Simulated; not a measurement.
# Na6CaSe7, r2SCAN: a self-consistent calculation at fixed positions

Program: an electronic-structure code (development build), plane waves with its own PAW datasets. The cell is a crystal's, with a point defect. It was generated, and needn't be a real material.

## Input

Lengths are in Å, energies in eV and positions fractional. Keys for the starting density, mixing and convergence are left out.

```yaml
crystal:
  lattice:
    - [5.028185, 2.907675, 4.064165]
    - [-4.820853, 2.647227, 3.994356]
    - [-0.121888, -6.019742, 4.358156]
  atoms:
    - { symbol: Na, position: [0.413547, 0.547795, 0.235031] }
    - { symbol: Na, position: [0.22377, 0.417667, 0.567026] }
    - { symbol: Na, position: [0.565501, 0.240237, 0.412632] }
    - { symbol: Na, position: [0.59925, 0.436139, 0.766367] }
    - { symbol: Na, position: [0.765666, 0.584971, 0.438732] }
    - { symbol: Na, position: [0.451898, 0.767172, 0.586479] }
    - { symbol: Ca, position: [0.999898, 0.987719, 0.98697] }
    - { symbol: Se, position: [0.747455, 0.364305, 0.1197] }
    - { symbol: Se, position: [0.11542, 0.74173, 0.374103] }
    - { symbol: Se, position: [0.373915, 0.114792, 0.765455] }
    - { symbol: Se, position: [0.251613, 0.621032, 0.898678] }
    - { symbol: Se, position: [0.867071, 0.246847, 0.620156] }
    - { symbol: Se, position: [0.630482, 0.878761, 0.240669] }
    - { symbol: Se, position: [0.236406, 0.216645, 0.241467] }
kpoints:
  mp_grid: { grid: [3, 3, 3], shift: [0.5, 0.5, 0.5] }
magnetization:
  spin_polarized: false
scf:
  occupations: { method: fermi_dirac, width: 0.044 }
  lower_state_search: "off"
hamiltonian:
  pseudopotentials: { kind: paw }
  xc: r2scan
basis:
  ecutwfc: 500
```

## Result

- Free energy: -49105.1812 eV per cell, -3507.5129 eV per atom (its zero depends on the PAW datasets)
- Energy extrapolated to zero smearing: -49105.1261 eV per cell
- Valence electrons: 176
- k-points at the start of the run: 14
- Spin: not polarised

Electrons near each atom are the smooth valence density's integral over a sphere (radii in Å: Na 1.40, Ca 1.40, Se 1.40). The spheres may overlap, only waves up to 11 Å⁻¹ are summed, and the values aren't ionic charges.

| Atom | Electrons |
|---|---|
| Na 1 | 8.56 |
| Na 2 | 8.47 |
| Na 3 | 8.56 |
| Na 4 | 8.47 |
| Na 5 | 8.50 |
| Na 6 | 8.35 |
| Ca 7 | 8.23 |
| Se 8 | 14.85 |
| Se 9 | 14.88 |
| Se 10 | 14.88 |
| Se 11 | 14.84 |
| Se 12 | 14.96 |
| Se 13 | 14.87 |
| Se 14 | 14.80 |

Long-wave Fourier components of the smooth valence density, as its integral over the cell times exp(-iG·r), in electrons:

| h k l | d, Å | Re | Im |
|---|---|---|---|
| 0 0 1 | 7.426 | -14.6 | -15.8 |
| 1 0 0 | 7.089 | -17.1 | -12.0 |
| 0 1 0 | 6.792 | -15.9 | -15.2 |
| 1 0 -1 | 5.147 | -9.96 | -2.73 |
| 0 1 1 | 5.117 | 16.8 | -0.93 |
| 1 0 1 | 5.109 | 11.7 | -5.15 |
| 1 -1 0 | 4.919 | -10.7 | -2.16 |
| 0 1 -1 | 4.913 | -7.60 | 0.46 |
| 1 1 0 | 4.889 | 15.7 | -1.24 |
| 1 -1 -1 | 4.168 | 8.23 | 12.7 |
| 1 1 1 | 4.130 | 18.0 | 12.8 |
| 1 1 -1 | 4.039 | 6.31 | -10.4 |
| 1 -1 1 | 4.037 | 7.25 | -13.1 |
| 0 0 2 | 3.713 | -22.6 | -0.02 |

This state isn't known to be the ground state.
